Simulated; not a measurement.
# PtCoF6, BLYP: a self-consistent calculation at fixed positions

Program: an electronic-structure code (development build), plane waves with its own PAW datasets. The cell is strained, with displaced atoms. It was generated, and needn't be a real material.

## Input

Lengths are in Å, energies in eV and positions fractional. Keys for the starting density, mixing and convergence are left out.

```yaml
crystal:
  lattice:
    - [4.941147, -0.05585, -0.02621]
    - [-2.518942, 4.40694, -0.141054]
    - [0.008115, -3.083225, 4.718395]
  atoms:
    - { symbol: Pt, position: [0.984605, 0.982287, 0.970894] }
    - { symbol: Co, position: [0.534116, 0.049293, 0.52368] }
    - { symbol: F, position: [0.239462, 0.902369, 0.779082] }
    - { symbol: F, position: [0.893565, 0.154511, 0.761849] }
    - { symbol: F, position: [0.634159, 0.523193, 0.748417] }
    - { symbol: F, position: [0.760157, 0.117923, 0.265228] }
    - { symbol: F, position: [0.130776, 0.891285, 0.262409] }
    - { symbol: F, position: [0.360694, 0.462747, 0.26148] }
kpoints:
  mp_grid: { grid: [5, 5, 4], shift: [0.5, 0.5, 0.0] }
magnetization:
  spin_polarized: false
scf:
  occupations: { method: fermi_dirac }
  lower_state_search: "off"
hamiltonian:
  pseudopotentials: { kind: paw }
  xc: blyp
basis:
  ecutwfc: 420
```

## Result

- Free energy: -22540.8730 eV per cell, -2817.6091 eV per atom (its zero depends on the PAW datasets)
- Energy extrapolated to zero smearing: -22540.7905 eV per cell
- Valence electrons: 77
- k-points at the start of the run: 51
- Spin: not polarised

Electrons near each atom are the smooth valence density's integral over a sphere (radii in Å: Pt 1.40, Co 1.39, F 0.96). The spheres may overlap, only waves up to 11 Å⁻¹ are summed, and the values aren't ionic charges.

| Atom | Electrons |
|---|---|
| Pt 1 | 18.33 |
| Co 2 | 16.93 |
| F 3 | 6.88 |
| F 4 | 6.74 |
| F 5 | 6.92 |
| F 6 | 6.73 |
| F 7 | 6.66 |
| F 8 | 6.75 |

Long-wave Fourier components of the smooth valence density, as the integral over the cell of the density times exp(-iG·r), in electrons:

| h k l | d, Å | Re | Im |
|---|---|---|---|
| 0 0 1 | 4.607 | -0.67 | 4.43 |
| 0 1 -1 | 4.254 | 1.23 | 2.78 |
| 1 -1 0 | 4.114 | 1.74 | -2.23 |
| 1 0 0 | 4.020 | 1.13 | 3.37 |
| 1 -1 1 | 3.719 | 30.1 | 0.33 |
| 1 0 -1 | 3.700 | 31.4 | -3.17 |
| 0 1 0 | 3.581 | 30.2 | -5.00 |
| 0 1 -2 | 2.809 | 17.2 | -3.29 |
| 1 -1 -1 | 2.672 | 15.7 | 0.65 |
| 1 0 1 | 2.627 | 15.6 | -1.76 |
| 1 -2 1 | 2.535 | 11.6 | 2.92 |
| 1 1 -1 | 2.485 | 3.09 | -5.13 |
| 2 -1 0 | 2.470 | 4.66 | -1.08 |
| 1 0 -2 | 2.367 | -5.57 | -3.65 |

This state isn't known to be the ground state. Spin polarisation was switched off, and a magnetic state may lie much lower.
